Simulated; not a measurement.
# OIr3B2, r2SCAN: a self-consistent calculation at fixed positions

Program: an electronic-structure code (development build), plane waves with its own PAW datasets. The cell is a known structure type with other elements put in, then strained and with its atoms displaced. It was generated, and needn't be a real material.

## Input

Lengths are in Å, energies in eV and positions fractional. Keys for the starting density, mixing and convergence are left out.

```yaml
crystal:
  lattice:
    - [5.074445, -0.015714, -0.007201]
    - [-2.550831, 4.416282, 0.041829]
    - [-0.004048, 0.024815, 2.849614]
  atoms:
    - { symbol: O, position: [0.005492, 0.038046, 0.027334] }
    - { symbol: Ir, position: [0.486322, 0.97475, 0.544168] }
    - { symbol: Ir, position: [0.52063, 0.514098, 0.504958] }
    - { symbol: Ir, position: [0.000557, 0.492845, 0.491638] }
    - { symbol: B, position: [0.326239, 0.665931, 0.022689] }
    - { symbol: B, position: [0.668117, 0.325401, 0.010471] }
kpoints:
  mp_grid: { grid: [4, 4, 6], shift: [0.5, 0.5, 0.5] }
magnetization:
  spin_polarized: false
scf:
  occupations: { method: gaussian, width: 0.0175 }
  lower_state_search: "off"
hamiltonian:
  pseudopotentials: { kind: paw }
  xc: r2scan
basis:
  ecutwfc: 500
```

## Result

- Free energy: -36718.9648 eV per cell, -6119.8275 eV per atom (its zero depends on the PAW datasets)
- Energy extrapolated to zero smearing: -36718.9641 eV per cell
- Valence electrons: 63
- k-points at the start of the run: 48
- Spin: not polarised

Electrons near each atom are the smooth valence density's integral over a sphere (radii in Å: O 0.95, Ir 1.40, B 1.15). The spheres may overlap, only waves up to 11 Å⁻¹ are summed, and the values aren't ionic charges.

| Atom | Electrons |
|---|---|
| O 1 | 5.29 |
| Ir 2 | 16.93 |
| Ir 3 | 16.79 |
| Ir 4 | 16.93 |
| B 5 | 4.22 |
| B 6 | 3.89 |

Long-wave Fourier components of the smooth valence density, as its integral over the cell times exp(-iG·r), in electrons:

| h k l | d, Å | Re | Im |
|---|---|---|---|
| 1 -1 0 | 4.410 | -10.1 | 2.10 |
| 0 1 0 | 4.408 | -9.99 | 1.40 |
| 1 0 0 | 4.386 | -9.55 | 0.28 |
| 0 0 1 | 2.849 | -21.1 | 1.39 |
| 1 -2 0 | 2.550 | -2.55 | 2.42 |
| 2 -1 0 | 2.537 | -2.29 | 2.58 |
| 1 1 0 | 2.536 | -2.46 | -5.10 |
| 0 1 1 | 2.412 | 10.2 | -0.62 |
| 1 -1 -1 | 2.405 | 9.79 | 2.11 |
| 1 0 1 | 2.396 | 9.99 | -3.74 |
| 1 0 -1 | 2.383 | 9.82 | 2.78 |
| 1 -1 1 | 2.381 | 9.80 | -1.78 |
| 0 1 -1 | 2.374 | 10.9 | -4.09 |
| 2 -2 0 | 2.205 | 22.6 | -0.89 |

This state isn't known to be the ground state.
